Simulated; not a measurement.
# La2Se2F2, r2SCAN: a self-consistent calculation at fixed positions

Program: an electronic-structure code (development build), plane waves with its own PAW datasets. The cell is a known structure type with other elements put in, at an estimated volume. It was generated, and needn't be a real material.

## Input

Lengths are in Å, energies in eV and positions fractional. Keys for the starting density, mixing and convergence are left out.

```yaml
crystal:
  lattice:
    - [4.183915, 0.0, 0.0]
    - [0.0, 4.183915, 0.0]
    - [0.0, 0.0, 7.246787]
  atoms:
    - { symbol: La, position: [0.25, 0.25, 0.23005] }
    - { symbol: La, position: [0.75, 0.75, 0.76995] }
    - { symbol: Se, position: [0.25, 0.25, 0.6504] }
    - { symbol: Se, position: [0.75, 0.75, 0.3496] }
    - { symbol: F, position: [0.75, 0.25, 0.0] }
    - { symbol: F, position: [0.25, 0.75, 0.0] }
kpoints:
  mp_grid: { grid: [4, 4, 3], shift: [0.5, 0.5, 0.0] }
magnetization:
  spin_polarized: false
scf:
  occupations: { method: fermi_dirac }
  lower_state_search: "off"
hamiltonian:
  pseudopotentials: { kind: paw }
  xc: r2scan
basis:
  ecutwfc: 500
```

## Result

- Free energy: -25119.2526 eV per cell, -4186.5421 eV per atom (its zero depends on the PAW datasets)
- Energy extrapolated to zero smearing: -25119.2526 eV per cell
- Valence electrons: 68
- k-points at the start of the run: 6
- Spin: not polarised

Electrons near each atom are the smooth valence density's integral over a sphere (radii in Å: La 1.40, Se 1.40, F 0.96). The spheres may overlap, only waves up to 11 Å⁻¹ are summed, and the values aren't ionic charges.

| Atom | Electrons |
|---|---|
| La 1 | 8.07 |
| La 2 | 8.07 |
| Se 3 | 15.23 |
| Se 4 | 15.23 |
| F 5 | 6.72 |
| F 6 | 6.72 |

Long-wave Fourier components of the smooth valence density, as its integral over the cell times exp(-iG·r), in electrons:

| h k l | d, Å | Re | Im |
|---|---|---|---|
| 0 0 1 | 7.247 | -1.82 | 0.00 |
| 0 0 2 | 3.623 | -5.85 | 0.00 |
| 0 1 1 | 3.623 | 9.55 | 0.00 |
| 0 1 -1 | 3.623 | -9.55 | 0.00 |
| 1 0 1 | 3.623 | 9.55 | 0.00 |
| 1 0 -1 | 3.623 | -9.55 | 0.00 |
| 1 1 0 | 2.958 | -18.5 | 0.00 |
| 1 -1 0 | 2.958 | 18.5 | 0.00 |
| 0 1 2 | 2.739 | -21.1 | 0.00 |
| 0 1 -2 | 2.739 | 21.1 | 0.00 |
| 1 0 2 | 2.739 | -21.1 | 0.00 |
| 1 0 -2 | 2.739 | 21.1 | 0.00 |
| 1 1 1 | 2.739 | 21.7 | 0.00 |
| 1 1 -1 | 2.739 | 21.7 | 0.00 |

This state isn't known to be the ground state.
